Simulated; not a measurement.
# Ga2Dy6, r2SCAN: a self-consistent calculation at fixed positions

Program: an electronic-structure code (development build), plane waves with its own PAW datasets. The cell is a known structure type with other elements put in, at an estimated volume. It was generated, and needn't be a real material.

## Input

Lengths are in Å, energies in eV and positions fractional. Keys for the starting density, mixing and convergence are left out.

```yaml
crystal:
  lattice:
    - [4.99395028, 4.99395028, 0.0]
    - [4.99395028, -4.99395028, 0.0]
    - [0.0, 0.0, 4.99395028]
  atoms:
    - { symbol: Ga, position: [0.0, 0.0, 0.0] }
    - { symbol: Ga, position: [0.5, 0.5, 0.0] }
    - { symbol: Dy, position: [0.25, 0.75, 0.5], spin: 5.0 }
    - { symbol: Dy, position: [0.75, 0.25, 0.5], spin: -5.0 }
    - { symbol: Dy, position: [0.25, 0.25, 0.5], spin: 5.0 }
    - { symbol: Dy, position: [0.75, 0.75, 0.5], spin: -5.0 }
    - { symbol: Dy, position: [0.0, 0.5, 0.0], spin: 5.0 }
    - { symbol: Dy, position: [0.5, 0.0, 0.0], spin: -5.0 }
kpoints:
  mp_grid: { grid: [3, 3, 4], shift: [0.0, 0.0, 0.5] }
magnetization:
  spin_polarized: true
scf:
  occupations: { method: fermi_dirac }
hamiltonian:
  pseudopotentials: { kind: paw }
  xc: r2scan
basis:
  ecutwfc: 500
```

## Result

- Free energy: -71291.6463 eV per cell, -8911.4558 eV per atom (its zero depends on the PAW datasets)
- Energy extrapolated to zero smearing: -71291.2456 eV per cell
- Valence electrons: 146
- k-points at the start of the run: 18 (the crystal's symmetry wasn't imposed)
- Spin: collinear
- Total spin moment of the cell: about 0.0 μB

Electrons near each atom are the smooth valence density's integral over a sphere (radii in Å: Ga 1.40, Dy 1.40). The spheres may overlap, only waves up to 11 Å⁻¹ are summed, and the values aren't ionic charges. The spin moments are the program's own, from other spheres that don't overlap.

| Atom | Electrons | Spin moment, μB |
|---|---|---|
| Ga 1 | 11.81 | 0.00 |
| Ga 2 | 11.81 | 0.00 |
| Dy 3 | 17.79 | 4.70 |
| Dy 4 | 17.79 | -4.70 |
| Dy 5 | 17.79 | 4.70 |
| Dy 6 | 17.79 | -4.70 |
| Dy 7 | 17.79 | 4.65 |
| Dy 8 | 17.79 | -4.65 |

Long-wave Fourier components of the smooth valence density, as its integral over the cell times exp(-iG·r), in electrons:

| h k l | d, Å | Re | Im |
|---|---|---|---|
| 1 1 0 | 4.994 | -10.2 | 0.00 |
| 0 0 1 | 4.994 | -10.2 | 0.00 |
| 1 -1 0 | 4.994 | -10.2 | 0.00 |
| 1 1 1 | 3.531 | -7.87 | 0.00 |
| 1 1 -1 | 3.531 | -7.87 | 0.00 |
| 2 0 0 | 3.531 | -7.87 | 0.00 |
| 0 2 0 | 3.531 | -7.87 | 0.00 |
| 1 -1 1 | 3.531 | -7.87 | 0.00 |
| 1 -1 -1 | 3.531 | -7.87 | 0.00 |
| 0 2 1 | 2.883 | 90.9 | 0.00 |
| 0 2 -1 | 2.883 | 90.9 | 0.00 |
| 2 0 1 | 2.883 | 90.8 | 0.00 |
| 2 0 -1 | 2.883 | 90.8 | 0.00 |
| 2 2 0 | 2.497 | 81.9 | 0.01 |

This state isn't known to be the ground state. An open f shell has many self-consistent states, and a run often ends in a higher one.
